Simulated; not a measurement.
# Rb2Cl6Fe2, r2SCAN: a self-consistent calculation at fixed positions

Program: an electronic-structure code (development build), plane waves with its own PAW datasets. The cell is a known structure type with other elements put in, then strained and with its atoms displaced. It was generated, and needn't be a real material.

## Input

Lengths are in Å, energies in eV and positions fractional. Keys for the starting density, mixing and convergence are left out.

```yaml
crystal:
  lattice:
    - [3.486691, 6.334534, 0.001687]
    - [-3.644321, 6.425542, -0.231692]
    - [0.194537, -0.110692, 6.224455]
  atoms:
    - { symbol: Rb, position: [0.288602, 0.381876, 0.788502] }
    - { symbol: Rb, position: [0.668133, 0.661318, 0.22298] }
    - { symbol: Cl, position: [0.152209, 0.158766, 0.228043] }
    - { symbol: Cl, position: [0.862755, 0.326298, 0.734188] }
    - { symbol: Cl, position: [0.612043, 0.23685, 0.252505] }
    - { symbol: Cl, position: [0.852709, 0.844923, 0.768389] }
    - { symbol: Cl, position: [0.150559, 0.72107, 0.242462] }
    - { symbol: Cl, position: [0.285455, 0.863157, 0.744748] }
    - { symbol: Fe, position: [0.984605, 0.032195, 0.983545] }
    - { symbol: Fe, position: [0.04618, 0.974226, 0.507584] }
kpoints:
  mp_grid: { grid: [3, 3, 3], shift: [0.0, 0.0, 0.5] }
magnetization:
  spin_polarized: false
scf:
  occupations: { method: fermi_dirac, width: 0.0303 }
  lower_state_search: "off"
hamiltonian:
  pseudopotentials: { kind: paw }
  xc: r2scan
basis:
  ecutwfc: 500
```

## Result

- Free energy: -22040.2200 eV per cell, -2204.0220 eV per atom (its zero depends on the PAW datasets)
- Energy extrapolated to zero smearing: -22040.2200 eV per cell
- Valence electrons: 92
- k-points at the start of the run: 14
- Spin: not polarised

Electrons near each atom are the smooth valence density's integral over a sphere (radii in Å: Rb 1.40, Cl 1.28, Fe 1.40). The spheres may overlap, only waves up to 11 Å⁻¹ are summed, and the values aren't ionic charges.

| Atom | Electrons |
|---|---|
| Rb 1 | 7.44 |
| Rb 2 | 7.43 |
| Cl 3 | 6.21 |
| Cl 4 | 6.21 |
| Cl 5 | 6.16 |
| Cl 6 | 6.22 |
| Cl 7 | 6.27 |
| Cl 8 | 6.36 |
| Fe 9 | 15.29 |
| Fe 10 | 15.49 |

Long-wave Fourier components of the smooth valence density, as its integral over the cell times exp(-iG·r), in electrons:

| h k l | d, Å | Re | Im |
|---|---|---|---|
| 1 1 0 | 6.376 | 31.4 | -4.37 |
| 0 1 0 | 6.279 | 26.7 | -0.44 |
| 0 0 1 | 6.212 | 3.79 | 1.99 |
| 1 0 0 | 6.155 | 31.6 | -5.76 |
| 0 1 -1 | 4.586 | -2.06 | -6.90 |
| 1 1 -1 | 4.528 | 0.99 | 0.65 |
| 1 0 1 | 4.458 | 3.17 | 10.9 |
| 1 1 1 | 4.374 | -4.61 | 1.98 |
| 1 0 -1 | 4.291 | -2.53 | -2.76 |
| 0 1 1 | 4.263 | 0.18 | -1.99 |
| 1 2 0 | 3.688 | 25.8 | -4.12 |
| 2 1 0 | 3.612 | 25.4 | -8.37 |
| 1 -1 0 | 3.559 | 25.6 | -5.34 |
| 1 2 -1 | 3.262 | -0.04 | -5.58 |

This state isn't known to be the ground state.
